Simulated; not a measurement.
# In9Yb2Rh2, PBE: a self-consistent calculation at fixed positions

Program: an electronic-structure code (development build), plane waves with its own PAW datasets. The cell is a crystal's, with a point defect. It was generated, and needn't be a real material.

## Input

Lengths are in Å, energies in eV and positions fractional. Keys for the starting density, mixing and convergence are left out.

```yaml
crystal:
  lattice:
    - [4.780052, -0.216373, -7.454603]
    - [-0.179941, 4.285515, 0.022496]
    - [4.585319, -0.143508, 7.334361]
  atoms:
    - { symbol: In, position: [0.225468, 0.436761, 0.260062] }
    - { symbol: In, position: [0.757712, 0.512288, 0.774138] }
    - { symbol: Yb, position: [0.010935, 0.01014, 0.994351] }
    - { symbol: Yb, position: [0.491028, 0.109871, 0.497587] }
    - { symbol: Rh, position: [0.22142, 0.021651, 0.72676] }
    - { symbol: Rh, position: [0.744448, 0.955618, 0.255456] }
    - { symbol: In, position: [0.090924, 0.98455, 0.343647] }
    - { symbol: In, position: [0.585658, 0.002869, 0.913105] }
    - { symbol: In, position: [0.362007, 0.495824, 0.668525] }
    - { symbol: In, position: [0.812694, 0.484345, 0.148171] }
    - { symbol: In, position: [0.439521, 0.966224, 0.116279] }
    - { symbol: In, position: [0.175606, 0.460933, 0.846028] }
    - { symbol: In, position: [0.642271, 0.469562, 0.330506] }
kpoints:
  mp_grid: { grid: [3, 4, 3], shift: [0.0, 0.5, 0.5] }
magnetization:
  spin_polarized: false
scf:
  occupations: { method: fermi_dirac }
  lower_state_search: "off"
hamiltonian:
  pseudopotentials: { kind: paw }
  xc: pbe
basis:
  ecutwfc: 420
```

## Result

- Free energy: -90773.3625 eV per cell, -6982.5663 eV per atom (its zero depends on the PAW datasets)
- Energy extrapolated to zero smearing: -90773.2083 eV per cell
- Valence electrons: 199
- k-points at the start of the run: 18
- Spin: not polarised

Electrons near each atom are the smooth valence density's integral over a sphere (radii in Å: In 1.40, Yb 1.40, Rh 1.40). The spheres may overlap, only waves up to 11 Å⁻¹ are summed, and the values aren't ionic charges.

| Atom | Electrons |
|---|---|
| In 1 | 11.73 |
| In 2 | 11.53 |
| Yb 3 | 22.17 |
| Yb 4 | 22.20 |
| Rh 5 | 16.49 |
| Rh 6 | 16.72 |
| In 7 | 11.69 |
| In 8 | 11.64 |
| In 9 | 11.74 |
| In 10 | 11.82 |
| In 11 | 11.72 |
| In 12 | 11.84 |
| In 13 | 11.84 |

Long-wave Fourier components of the smooth valence density, as its integral over the cell times exp(-iG·r), in electrons:

| h k l | d, Å | Re | Im |
|---|---|---|---|
| 1 0 0 | 7.988 | -11.7 | -6.60 |
| 0 0 1 | 7.807 | 12.7 | -11.1 |
| 1 0 -1 | 7.392 | 5.06 | 12.2 |
| 1 0 1 | 4.670 | 58.0 | 6.55 |
| 2 0 -1 | 4.405 | 5.87 | 1.69 |
| 1 0 -2 | 4.314 | -2.32 | -8.75 |
| 0 1 0 | 4.275 | 32.7 | -17.4 |
| 2 0 0 | 3.994 | -6.42 | -18.9 |
| 0 0 2 | 3.904 | -19.5 | 10.1 |
| 1 -1 0 | 3.890 | 8.89 | -15.9 |
| 0 1 -1 | 3.853 | 6.12 | 20.0 |
| 1 -1 -1 | 3.715 | -1.88 | 19.3 |
| 2 0 -2 | 3.696 | 36.5 | 5.46 |
| 1 1 -1 | 3.687 | -2.49 | -12.5 |

This state isn't known to be the ground state.
